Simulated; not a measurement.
# HoSi2Os2, PBE: a self-consistent calculation at fixed positions

Program: an electronic-structure code (development build), plane waves with its own PAW datasets. The cell is a known structure type with other elements put in, then strained and with its atoms displaced. It was generated, and needn't be a real material.

## Input

Lengths are in Å, energies in eV and positions fractional. Keys for the starting density, mixing and convergence are left out.

```yaml
crystal:
  lattice:
    - [-0.011591, 4.119903, 0.010876]
    - [4.084986, -0.011591, -0.016014]
    - [2.055491, 2.041393, -4.804022]
  atoms:
    - { symbol: Ho, position: [0.001521, 0.001068, 0.990907] }
    - { symbol: Si, position: [0.388602, 0.385041, 0.247377] }
    - { symbol: Si, position: [0.623802, 0.618293, 0.759674] }
    - { symbol: Os, position: [0.728383, 0.268367, 0.500596] }
    - { symbol: Os, position: [0.245922, 0.749418, 0.493763] }
kpoints:
  mp_grid: { grid: [5, 5, 4], shift: [0.0, 0.0, 0.0] }
magnetization:
  spin_polarized: false
scf:
  occupations: { method: fermi_dirac }
  lower_state_search: "off"
hamiltonian:
  pseudopotentials: { kind: paw }
  xc: pbe
basis:
  ecutwfc: 420
```

## Result

- Free energy: -35360.5578 eV per cell, -7072.1116 eV per atom (its zero depends on the PAW datasets)
- Energy extrapolated to zero smearing: -35360.1899 eV per cell
- Valence electrons: 61
- k-points at the start of the run: 51
- Spin: not polarised

Electrons near each atom are the smooth valence density's integral over a sphere (radii in Å: Ho 1.40, Si 1.40, Os 1.40). The spheres may overlap, only waves up to 11 Å⁻¹ are summed, and the values aren't ionic charges.

| Atom | Electrons |
|---|---|
| Ho 1 | 19.00 |
| Si 2 | 4.32 |
| Si 3 | 4.19 |
| Os 4 | 15.21 |
| Os 5 | 15.18 |

Long-wave Fourier components of the smooth valence density, as its integral over the cell times exp(-iG·r), in electrons:

| h k l | d, Å | Re | Im |
|---|---|---|---|
| 0 0 1 | 4.801 | -8.05 | 0.53 |
| 1 0 0 | 3.793 | 11.7 | -0.14 |
| 1 0 1 | 3.779 | 13.7 | 0.97 |
| 0 1 1 | 3.769 | 14.8 | 0.81 |
| 0 1 0 | 3.748 | 11.5 | 0.00 |
| 1 -1 0 | 2.909 | -2.05 | -2.53 |
| 1 1 1 | 2.893 | -2.32 | -0.38 |
| 1 0 -1 | 2.534 | 13.8 | -0.75 |
| 0 1 2 | 2.529 | 11.1 | 1.26 |
| 1 0 2 | 2.521 | 12.4 | 1.14 |
| 0 1 -1 | 2.510 | 13.1 | -0.78 |
| 1 -1 -1 | 2.498 | 26.1 | 1.04 |
| 1 1 2 | 2.480 | 25.9 | 2.02 |
| 1 -1 1 | 2.478 | 25.9 | 2.86 |

This state isn't known to be the ground state.
